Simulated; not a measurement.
# TiCl2, PBE +U with spin-orbit coupling: a self-consistent calculation at fixed positions

Program: an electronic-structure code (development build), plane waves with its own PAW datasets. The cell is a known structure type with other elements put in, at an estimated volume. It was generated, and needn't be a real material.

## Input

Lengths are in Å, energies in eV and positions fractional. Keys for the starting density, mixing and convergence are left out.

```yaml
crystal:
  lattice:
    - [3.666366, 0.0, 0.0]
    - [-1.833183, 3.175167, 0.0]
    - [0.0, -2.116775, 5.792312]
  atoms:
    - { symbol: Ti, position: [0.0, 0.0, 0.0], spin: 1, spin_axis: [-0.09561, -0.82907, -0.55091] }
    - { symbol: Cl, position: [0.25, 0.5, 0.75] }
    - { symbol: Cl, position: [0.75, 0.5, 0.25] }
kpoints:
  mp_grid: { grid: [6, 6, 3], shift: [0.0, 0.0, 0.5] }
magnetization:
  noncollinear: true
  spin_orbit: true
scf:
  occupations: { method: fermi_dirac }
hamiltonian:
  pseudopotentials: { kind: paw_fr }
  xc: pbe
  hubbard:
    projectors: all-electron-ortho-atomic
    sites: [{ species: Ti, l: d, u_eff: 4.35 }]
basis:
  ecutwfc: 420
```

## Result

- Free energy: -4661.2332 eV per cell, -1553.7444 eV per atom (its zero depends on the PAW datasets)
- Energy extrapolated to zero smearing: -4661.2332 eV per cell
- Valence electrons: 26
- k-points at the start of the run: 56
- Spin: spinor wavefunctions
- Total spin moment of the cell: about (-0.2, -1.8, -0.8) μB

Electrons near each atom are the smooth valence density's integral over a sphere (radii in Å: Ti 1.40, Cl 1.28). The spheres may overlap, only waves up to 11 Å⁻¹ are summed, and the values aren't ionic charges. The spin moments are the program's own, under a smooth weight round each atom that overlaps its neighbours', so an atom can show some of a neighbour's spin and they needn't add up to the total.

| Atom | Electrons | Spin moment (x, y, z), μB |
|---|---|---|
| Ti 1 | 10.70 | -0.16, -1.36, -0.63 |
| Cl 2 | 6.30 | 0.00, -0.03, -0.01 |
| Cl 3 | 6.30 | 0.00, -0.03, -0.01 |

Eigenvalues of the Hubbard occupation matrices (spin and orbital together):

- Ti 1 3d: 0.03 0.03 0.03 0.04 0.11 0.11 0.13 0.13 0.99 0.99

Long-wave Fourier components of the smooth valence density, as its integral over the cell times exp(-iG·r), in electrons:

| h k l | d, Å | Re | Im |
|---|---|---|---|
| 0 0 1 | 5.792 | 10.1 | 0.00 |
| 0 1 -1 | 3.123 | 7.44 | 0.00 |
| 1 0 0 | 3.123 | 7.44 | 0.00 |
| 1 -1 0 | 3.123 | 7.44 | 0.00 |
| 0 1 0 | 2.982 | 0.26 | 0.00 |
| 1 0 -1 | 2.982 | 0.26 | 0.00 |
| 1 -1 1 | 2.982 | 0.26 | 0.00 |
| 0 0 2 | 2.896 | 0.53 | 0.00 |
| 1 0 1 | 2.563 | 11.9 | 0.00 |
| 1 -1 -1 | 2.563 | 11.9 | 0.00 |
| 0 1 -2 | 2.563 | 11.9 | 0.00 |
| 0 1 1 | 2.344 | 5.88 | 0.00 |
| 1 0 -2 | 2.344 | 5.88 | 0.00 |
| 1 -1 2 | 2.344 | 5.88 | 0.00 |

This state isn't known to be the ground state.
